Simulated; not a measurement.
# Bi2O4ClEu, PBE: a self-consistent calculation at fixed positions

Program: an electronic-structure code (development build), plane waves with its own PAW datasets. The cell matches entry 1526491 of the Crystallography Open Database, at 1.008 times its volume per atom.

## Input

Lengths are in Å, energies in eV and positions fractional. Keys for the starting density, mixing and convergence are left out.

```yaml
crystal:
  lattice:
    - [3.890556, 0.0, 0.0]
    - [0.0, 3.890556, 0.0]
    - [0.0, 0.0, 8.955456]
  atoms:
    - { symbol: Bi, position: [0.5, 0.5, 0.7172] }
    - { symbol: Bi, position: [0.5, 0.5, 0.2828] }
    - { symbol: O, position: [0.5, 0.0, 0.842] }
    - { symbol: O, position: [0.0, 0.5, 0.842] }
    - { symbol: O, position: [0.5, 0.0, 0.158] }
    - { symbol: O, position: [0.0, 0.5, 0.158] }
    - { symbol: Cl, position: [0.0, 0.0, 0.5] }
    - { symbol: Eu, position: [0.0, 0.0, 0.0], spin: 7.0 }
kpoints:
  mp_grid: { grid: [5, 5, 2], shift: [0.5, 0.5, 0.0] }
magnetization:
  spin_polarized: true
scf:
  occupations: { method: cold, width: 0.2087 }
hamiltonian:
  pseudopotentials: { kind: paw }
  xc: pbe
basis:
  ecutwfc: 420
```

## Result

- Free energy: -36913.3602 eV per cell, -4614.1700 eV per atom (its zero depends on the PAW datasets)
- Energy extrapolated to zero smearing: -36913.3720 eV per cell
- Valence electrons: 78
- k-points at the start of the run: 12
- Spin: collinear
- Total spin moment of the cell: about 6.0 μB

Electrons near each atom are the smooth valence density's integral over a sphere (radii in Å: Bi 1.40, O 0.95, Cl 1.28, Eu 1.40). The spheres may overlap, only waves up to 11 Å⁻¹ are summed, and the values aren't ionic charges. The spin moments are the program's own, from other spheres that don't overlap.

| Atom | Electrons | Spin moment, μB |
|---|---|---|
| Bi 1 | 12.72 | 0.00 |
| Bi 2 | 12.72 | 0.00 |
| O 3 | 5.68 | -0.04 |
| O 4 | 5.68 | -0.04 |
| O 5 | 5.68 | -0.04 |
| O 6 | 5.68 | -0.04 |
| Cl 7 | 6.19 | 0.00 |
| Eu 8 | 14.79 | 6.00 |

Long-wave Fourier components of the smooth valence density, as its integral over the cell times exp(-iG·r), in electrons:

| h k l | d, Å | Re | Im |
|---|---|---|---|
| 0 0 1 | 8.956 | 16.3 | 0.00 |
| 0 0 2 | 4.478 | -10.4 | 0.00 |
| 0 1 0 | 3.891 | -3.07 | 0.00 |
| 1 0 0 | 3.891 | -3.07 | 0.00 |
| 0 1 1 | 3.568 | 10.6 | 0.00 |
| 0 1 -1 | 3.568 | 10.6 | 0.00 |
| 1 0 1 | 3.568 | 10.6 | 0.00 |
| 1 0 -1 | 3.568 | 10.6 | 0.00 |
| 0 0 3 | 2.985 | -2.65 | 0.00 |
| 0 1 2 | 2.937 | 26.9 | 0.00 |
| 0 1 -2 | 2.937 | 26.9 | 0.00 |
| 1 0 2 | 2.937 | 26.9 | 0.00 |
| 1 0 -2 | 2.937 | 26.9 | 0.00 |
| 1 1 0 | 2.751 | 9.13 | 0.00 |

This state isn't known to be the ground state.
